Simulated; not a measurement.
# RhSn2, PBE +U with spin-orbit coupling: a self-consistent calculation at fixed positions

Program: an electronic-structure code (development build), plane waves with its own PAW datasets. The cell is a known structure type with other elements put in, then strained and with its atoms displaced. It was generated, and needn't be a real material.

## Input

Lengths are in Å, energies in eV and positions fractional. Keys for the starting density, mixing and convergence are left out.

```yaml
crystal:
  lattice:
    - [-0.033784, 3.276751, 3.189379]
    - [3.097124, 0.075086, 3.08051]
    - [3.13911, 3.209868, 0.0331]
  atoms:
    - { symbol: Rh, position: [0.012188, 0.971725, 0.066192] }
    - { symbol: Sn, position: [0.269867, 0.24312, 0.240183] }
    - { symbol: Sn, position: [0.665172, 0.830236, 0.806521] }
kpoints:
  mp_grid: { grid: [5, 5, 5], shift: [0.0, 0.5, 0.0] }
magnetization:
  noncollinear: true
  spin_orbit: true
scf:
  occupations: { method: fermi_dirac }
hamiltonian:
  pseudopotentials: { kind: paw_fr }
  xc: pbe
  hubbard:
    projectors: all-electron-ortho-atomic
    sites: [{ species: Rh, l: d, u: 5.35, j: 0.44 }]
basis:
  ecutwfc: 420
```

## Result

- Free energy: -18454.8905 eV per cell, -6151.6302 eV per atom (its zero depends on the PAW datasets)
- Energy extrapolated to zero smearing: -18454.8757 eV per cell
- Valence electrons: 45
- k-points at the start of the run: 63
- Spin: spinor wavefunctions, with every site's spin moment under 0.01 μB

Electrons near each atom are the smooth valence density's integral over a sphere (radii in Å: Rh 1.40, Sn 1.40). The spheres may overlap, only waves up to 11 Å⁻¹ are summed, and the values aren't ionic charges.

| Atom | Electrons |
|---|---|
| Rh 1 | 16.67 |
| Sn 2 | 12.40 |
| Sn 3 | 12.42 |

Eigenvalues of the Hubbard occupation matrices (spin and orbital together):

- Rh 1 4d: 0.82 0.82 0.83 0.83 0.85 0.85 0.94 0.94 0.95 0.95

Long-wave Fourier components of the smooth valence density, as the integral over the cell of the density times exp(-iG·r), in electrons:

| h k l | d, Å | Re | Im |
|---|---|---|---|
| 1 0 0 | 3.720 | 6.58 | -2.25 |
| 1 1 1 | 3.666 | 9.07 | -3.40 |
| 0 0 1 | 3.618 | 15.2 | -5.61 |
| 0 1 0 | 3.553 | 17.0 | 1.06 |
| 1 0 1 | 3.203 | -6.97 | -6.39 |
| 0 1 1 | 3.134 | -2.96 | 2.86 |
| 1 1 0 | 3.115 | -5.65 | 1.57 |
| 2 1 1 | 2.285 | 19.5 | -2.73 |
| 1 1 2 | 2.244 | 16.6 | -8.80 |
| 1 0 -1 | 2.237 | 17.1 | 6.11 |
| 1 -1 0 | 2.236 | 16.5 | 2.18 |
| 0 1 -1 | 2.185 | 18.0 | 3.26 |
| 1 2 1 | 2.183 | 17.3 | -5.23 |
| 2 0 1 | 1.950 | 9.61 | -2.35 |

This state isn't known to be the ground state.
